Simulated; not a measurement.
# Nd2Ti2S2O5, a composed functional: a self-consistent calculation at fixed positions

Program: an electronic-structure code (development build), plane waves with its own PAW datasets. The cell is strained, with displaced atoms. It was generated, and needn't be a real material.

## Input

Lengths are in Å, energies in eV and positions fractional. Keys for the starting density, mixing and convergence are left out.

```yaml
crystal:
  lattice:
    - [4.8e-05, 3.895791, 0.000919]
    - [3.892649, 4.8e-05, 0.003582]
    - [1.935617, 1.945166, -11.639794]
  atoms:
    - { symbol: Nd, position: [0.325595, 0.351428, 0.331147] }
    - { symbol: Nd, position: [0.666955, 0.640801, 0.661766] }
    - { symbol: Ti, position: [0.100593, 0.0788, 0.834717] }
    - { symbol: Ti, position: [0.920806, 0.907275, 0.159532] }
    - { symbol: S, position: [0.223339, 0.203643, 0.58624] }
    - { symbol: S, position: [0.814769, 0.782833, 0.422163] }
    - { symbol: O, position: [0.574233, 0.092141, 0.799649] }
    - { symbol: O, position: [0.12764, 0.593535, 0.811176] }
    - { symbol: O, position: [0.412062, 0.913085, 0.200271] }
    - { symbol: O, position: [0.941645, 0.400835, 0.181432] }
    - { symbol: O, position: [0.01483, 0.990401, 0.997631] }
kpoints:
  mp_grid: { grid: [5, 5, 2], shift: [0.5, 0.5, 0.5] }
magnetization:
  spin_polarized: false
scf:
  occupations: { method: gaussian, width: 0.1002 }
  lower_state_search: "off"
hamiltonian:
  pseudopotentials: { kind: paw }
  xc: { exchange: { slater: 0.55, rpw86: 0.45 }, correlation: pbe }
basis:
  ecutwfc: 420
```

## Result

- Free energy: -23945.6269 eV per cell, -2176.8752 eV per atom (its zero depends on the PAW datasets)
- Energy extrapolated to zero smearing: -23945.4532 eV per cell
- Valence electrons: 94
- k-points at the start of the run: 25
- Spin: not polarised

Electrons near each atom are the smooth valence density's integral over a sphere (radii in Å: Nd 1.40, Ti 1.40, S 1.32, O 0.95). The spheres may overlap, only waves up to 11 Å⁻¹ are summed, and the values aren't ionic charges.

| Atom | Electrons |
|---|---|
| Nd 1 | 11.49 |
| Nd 2 | 11.52 |
| Ti 3 | 11.82 |
| Ti 4 | 11.65 |
| S 5 | 5.36 |
| S 6 | 5.34 |
| O 7 | 5.69 |
| O 8 | 5.66 |
| O 9 | 5.67 |
| O 10 | 5.66 |
| O 11 | 5.61 |

Long-wave Fourier components of the smooth valence density, as the integral over the cell of the density times exp(-iG·r), in electrons:

| h k l | d, Å | Re | Im |
|---|---|---|---|
| 0 0 1 | 11.642 | 2.98 | 0.39 |
| 0 0 2 | 5.821 | -25.8 | -1.26 |
| 0 0 3 | 3.881 | -12.5 | -0.21 |
| 1 0 0 | 3.843 | 12.6 | -4.12 |
| 1 0 1 | 3.842 | 14.0 | -3.78 |
| 0 1 0 | 3.841 | 11.1 | 0.48 |
| 0 1 1 | 3.838 | 14.8 | 0.55 |
| 1 0 -1 | 3.482 | 15.4 | 0.45 |
| 0 1 -1 | 3.482 | 15.2 | -0.04 |
| 1 0 2 | 3.481 | 19.8 | 1.96 |
| 0 1 2 | 3.477 | 14.2 | 1.77 |
| 0 1 -2 | 2.989 | -7.84 | 0.54 |
| 1 0 -2 | 2.989 | -9.18 | 3.20 |
| 1 0 3 | 2.987 | -8.26 | 0.00 |

This state isn't known to be the ground state. Spin polarisation was switched off, and a magnetic state may lie much lower.
